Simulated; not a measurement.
# PdLi2O2, a composed functional: a self-consistent calculation at fixed positions

Program: an electronic-structure code (development build), plane waves with its own PAW datasets. The cell is disordered. It was generated, and needn't be a real material.

## Input

Lengths are in Å, energies in eV and positions fractional. Keys for the starting density, mixing and convergence are left out.

```yaml
crystal:
  lattice:
    - [3.499881, 0.076865, 0.493002]
    - [-0.354527, 4.054587, 0.306973]
    - [0.913232, -0.741653, 3.79481]
  atoms:
    - { symbol: Pd, position: [0.442519, 0.561051, 0.670018] }
    - { symbol: Li, position: [0.18747, 0.026252, 0.474226] }
    - { symbol: Li, position: [0.870833, 0.233407, 0.105021] }
    - { symbol: O, position: [0.560302, 0.059801, 0.78188] }
    - { symbol: O, position: [0.965039, 0.727676, 0.146151] }
kpoints:
  mp_grid: { grid: [5, 5, 5], shift: [0.0, 0.5, 0.0] }
magnetization:
  spin_polarized: false
scf:
  occupations: { method: fermi_dirac }
  lower_state_search: "off"
hamiltonian:
  pseudopotentials: { kind: paw }
  xc: { exchange: { rpw86: 0.66, pbe: 0.34 }, correlation: pbesol }
basis:
  ecutwfc: 420
```

## Result

- Free energy: -8567.9323 eV per cell, -1713.5865 eV per atom (its zero depends on the PAW datasets)
- Energy extrapolated to zero smearing: -8567.9142 eV per cell
- Valence electrons: 36
- k-points at the start of the run: 63
- Spin: not polarised

Electrons near each atom are the smooth valence density's integral over a sphere (radii in Å: Pd 1.40, Li 1.40, O 0.95). The spheres may overlap, only waves up to 11 Å⁻¹ are summed, and the values aren't ionic charges.

| Atom | Electrons |
|---|---|
| Pd 1 | 17.24 |
| Li 2 | 3.31 |
| Li 3 | 3.30 |
| O 4 | 5.57 |
| O 5 | 5.53 |

Long-wave Fourier components of the smooth valence density, as the integral over the cell of the density times exp(-iG·r), in electrons:

| h k l | d, Å | Re | Im |
|---|---|---|---|
| 0 1 0 | 4.045 | -6.50 | 5.94 |
| 0 0 1 | 3.684 | -2.77 | 10.9 |
| 1 0 0 | 3.303 | -9.23 | -1.98 |
| 1 0 1 | 3.053 | 10.7 | -12.3 |
| 0 1 -1 | 2.907 | 3.67 | 4.25 |
| 1 -1 1 | 2.574 | -14.5 | -0.33 |
| 0 1 1 | 2.571 | 3.66 | -5.38 |
| 1 -1 0 | 2.567 | 3.62 | 2.75 |
| 1 1 0 | 2.550 | 7.56 | 3.54 |
| 1 1 1 | 2.319 | -5.48 | 8.74 |
| 1 0 -1 | 2.115 | 2.88 | 17.2 |
| 0 2 0 | 2.022 | 4.93 | -9.03 |
| 1 1 -1 | 1.928 | -3.50 | -1.46 |
| 1 0 2 | 1.923 | 5.44 | 0.19 |

This state isn't known to be the ground state.
